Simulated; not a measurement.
# SiAs4, r2SCAN: a self-consistent calculation at fixed positions

Program: an electronic-structure code (development build), plane waves with its own PAW datasets. The cell is a known structure type with other elements put in, then strained and with its atoms displaced. It was generated, and needn't be a real material.

## Input

Lengths are in Å, energies in eV and positions fractional. Keys for the starting density, mixing and convergence are left out.

```yaml
crystal:
  lattice:
    - [-3.331961, 3.342998, 3.313937]
    - [3.318878, -3.315439, 3.273295]
    - [3.358733, 3.34221, -3.286378]
  atoms:
    - { symbol: Si, position: [0.000114, 5.3e-05, 0.995147] }
    - { symbol: As, position: [0.344097, 0.340928, 0.341586] }
    - { symbol: As, position: [0.653767, 0.001995, 0.99127] }
    - { symbol: As, position: [0.009376, 0.009993, 0.665523] }
    - { symbol: As, position: [0.998476, 0.65387, 0.003765] }
kpoints:
  mp_grid: { grid: [4, 4, 4], shift: [0.0, 0.5, 0.0] }
magnetization:
  spin_polarized: false
scf:
  occupations: { method: fermi_dirac }
  lower_state_search: "off"
hamiltonian:
  pseudopotentials: { kind: paw }
  xc: r2scan
basis:
  ecutwfc: 500
```

## Result

- Free energy: -20088.2180 eV per cell, -4017.6436 eV per atom (its zero depends on the PAW datasets)
- Energy extrapolated to zero smearing: -20088.1458 eV per cell
- Valence electrons: 64
- k-points at the start of the run: 32
- Spin: not polarised

Electrons near each atom are the smooth valence density's integral over a sphere (radii in Å: Si 1.40, As 1.40). The spheres may overlap, only waves up to 11 Å⁻¹ are summed, and the values aren't ionic charges.

| Atom | Electrons |
|---|---|
| Si 1 | 5.68 |
| As 2 | 14.03 |
| As 3 | 14.02 |
| As 4 | 14.09 |
| As 5 | 14.03 |

Long-wave Fourier components of the smooth valence density, as its integral over the cell times exp(-iG·r), in electrons:

| h k l | d, Å | Re | Im |
|---|---|---|---|
| 0 0 1 | 4.743 | 14.3 | 0.76 |
| 1 0 0 | 4.712 | 13.3 | -0.71 |
| 1 -1 0 | 4.705 | 13.1 | -0.36 |
| 1 0 -1 | 4.699 | 13.9 | 0.40 |
| 0 1 0 | 4.680 | 13.5 | -1.16 |
| 0 1 -1 | 4.673 | 13.0 | -1.11 |
| 1 -1 1 | 3.342 | -22.7 | 0.05 |
| 1 -1 -1 | 3.339 | -20.9 | -0.17 |
| 1 1 -1 | 3.293 | -22.5 | 0.33 |
| 1 0 1 | 2.735 | -3.42 | 24.2 |
| 0 1 1 | 2.728 | -2.98 | 25.1 |
| 1 0 -2 | 2.727 | -3.27 | 25.0 |
| 2 -1 0 | 2.724 | -3.48 | -24.7 |
| 0 1 -2 | 2.723 | -4.67 | 22.4 |

This state isn't known to be the ground state.
